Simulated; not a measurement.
# Mn2AsSb3Br2, a composed functional: a self-consistent calculation at fixed positions

Program: an electronic-structure code (development build), plane waves with its own PAW datasets. The cell is a crystal's, with a point defect. It was generated, and needn't be a real material.

## Input

Lengths are in Å, energies in eV and positions fractional. Keys for the starting density, mixing and convergence are left out.

```yaml
crystal:
  lattice:
    - [-0.000882, 4.288372, -0.000265]
    - [4.299598, -0.000882, -0.008609]
    - [2.172487, 2.144458, -11.497535]
  atoms:
    - { symbol: Mn, position: [0.792305, 0.219484, 0.508161] }
    - { symbol: Mn, position: [0.256342, 0.711077, 0.525363] }
    - { symbol: As, position: [0.509367, 0.072125, 0.998299] }
    - { symbol: Sb, position: [0.963547, 0.435662, 0.022874] }
    - { symbol: Sb, position: [0.318103, 0.349655, 0.342698] }
    - { symbol: Sb, position: [0.699799, 0.669915, 0.635858] }
    - { symbol: Br, position: [0.076532, 0.163076, 0.77308] }
    - { symbol: Br, position: [0.947401, 0.843614, 0.214403] }
kpoints:
  mp_grid: { grid: [4, 4, 2], shift: [0.0, 0.5, 0.5] }
magnetization:
  spin_polarized: false
scf:
  occupations: { method: fermi_dirac }
  lower_state_search: "off"
hamiltonian:
  pseudopotentials: { kind: paw }
  xc:
    exchange: { pbe: { weight: 1.0, kappa: 1.206, mu: 0.2556 } }
    correlation: pbe
basis:
  ecutwfc: 420
```

## Result

- Free energy: -37888.4464 eV per cell, -4736.0558 eV per atom (its zero depends on the PAW datasets)
- Energy extrapolated to zero smearing: -37888.2072 eV per cell
- Valence electrons: 104
- k-points at the start of the run: 16
- Spin: not polarised

Electrons near each atom are the smooth valence density's integral over a sphere (radii in Å: Mn 1.40, As 1.40, Sb 1.40, Br 1.40). The spheres may overlap, only waves up to 11 Å⁻¹ are summed, and the values aren't ionic charges.

| Atom | Electrons |
|---|---|
| Mn 1 | 14.25 |
| Mn 2 | 14.31 |
| As 3 | 13.81 |
| Sb 4 | 12.92 |
| Sb 5 | 12.95 |
| Sb 6 | 13.27 |
| Br 7 | 5.97 |
| Br 8 | 6.02 |

Long-wave Fourier components of the smooth valence density, as its integral over the cell times exp(-iG·r), in electrons:

| h k l | d, Å | Re | Im |
|---|---|---|---|
| 0 0 1 | 11.493 | -15.2 | 0.11 |
| 0 0 2 | 5.747 | 34.3 | -10.5 |
| 0 1 1 | 4.229 | 0.04 | -7.96 |
| 0 1 0 | 4.223 | -7.05 | -9.04 |
| 1 0 1 | 4.216 | -8.97 | 1.58 |
| 1 0 0 | 4.215 | 1.69 | 2.63 |
| 0 0 3 | 3.831 | 13.8 | 6.61 |
| 0 1 2 | 3.756 | 20.2 | -4.53 |
| 0 1 -1 | 3.743 | 17.9 | -12.2 |
| 1 0 2 | 3.742 | 14.0 | 1.44 |
| 1 0 -1 | 3.742 | 12.4 | 2.41 |
| 0 1 3 | 3.147 | -23.6 | -6.37 |
| 1 0 3 | 3.136 | -17.9 | -4.08 |
| 1 0 -2 | 3.136 | -18.2 | 9.30 |

This state isn't known to be the ground state.
